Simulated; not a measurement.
# Nb2H, PBEsol: a self-consistent calculation at fixed positions

Program: an electronic-structure code (development build), plane waves with its own PAW datasets. The cell is a known structure type with other elements put in, at an estimated volume. It was generated, and needn't be a real material.

## Input

Lengths are in Å, energies in eV and positions fractional. Keys for the starting density, mixing and convergence are left out.

```yaml
crystal:
  lattice:
    - [0.0, 3.04294402, 0.0]
    - [3.04294402, 0.0, 0.0]
    - [1.52147151, 1.52147151, -3.75418559]
  atoms:
    - { symbol: Nb, position: [0.3333, 0.3333, 0.3334] }
    - { symbol: Nb, position: [0.6667, 0.6667, 0.6666] }
    - { symbol: H, position: [0.0, 0.0, 0.0] }
kpoints:
  mp_grid: { grid: [6, 6, 5], shift: [0.0, 0.0, 0.5] }
magnetization:
  spin_polarized: false
scf:
  occupations: { method: gaussian, width: 0.1548 }
  lower_state_search: "off"
hamiltonian:
  pseudopotentials: { kind: paw }
  xc: pbesol
basis:
  ecutwfc: 420
```

## Result

- Free energy: -9003.6554 eV per cell, -3001.2185 eV per atom (its zero depends on the PAW datasets)
- Energy extrapolated to zero smearing: -9003.6441 eV per cell
- Valence electrons: 27
- k-points at the start of the run: 55
- Spin: not polarised

Electrons near each atom are the smooth valence density's integral over a sphere (radii in Å: Nb 1.40, H 0.66). The spheres may overlap, only waves up to 11 Å⁻¹ are summed, and the values aren't ionic charges.

| Atom | Electrons |
|---|---|
| Nb 1 | 12.18 |
| Nb 2 | 12.18 |
| H 3 | 0.54 |

Long-wave Fourier components of the smooth valence density, as its integral over the cell times exp(-iG·r), in electrons:

| h k l | d, Å | Re | Im |
|---|---|---|---|
| 0 0 1 | 3.754 | -7.88 | 0.00 |
| 0 1 1 | 2.820 | -5.78 | 0.00 |
| 1 0 1 | 2.820 | -5.78 | 0.00 |
| 0 1 0 | 2.820 | -5.78 | 0.00 |
| 1 0 0 | 2.820 | -5.78 | 0.00 |
| 1 1 1 | 2.152 | 8.97 | 0.00 |
| 1 -1 0 | 2.152 | 8.96 | 0.00 |
| 0 1 2 | 1.933 | 7.29 | 0.00 |
| 0 1 -1 | 1.933 | 7.29 | 0.00 |
| 1 0 2 | 1.933 | 7.29 | 0.00 |
| 1 0 -1 | 1.933 | 7.29 | 0.00 |
| 0 0 2 | 1.877 | -2.82 | 0.00 |
| 1 1 2 | 1.867 | -2.82 | 0.00 |
| 1 1 0 | 1.867 | -2.82 | 0.00 |

This state isn't known to be the ground state.
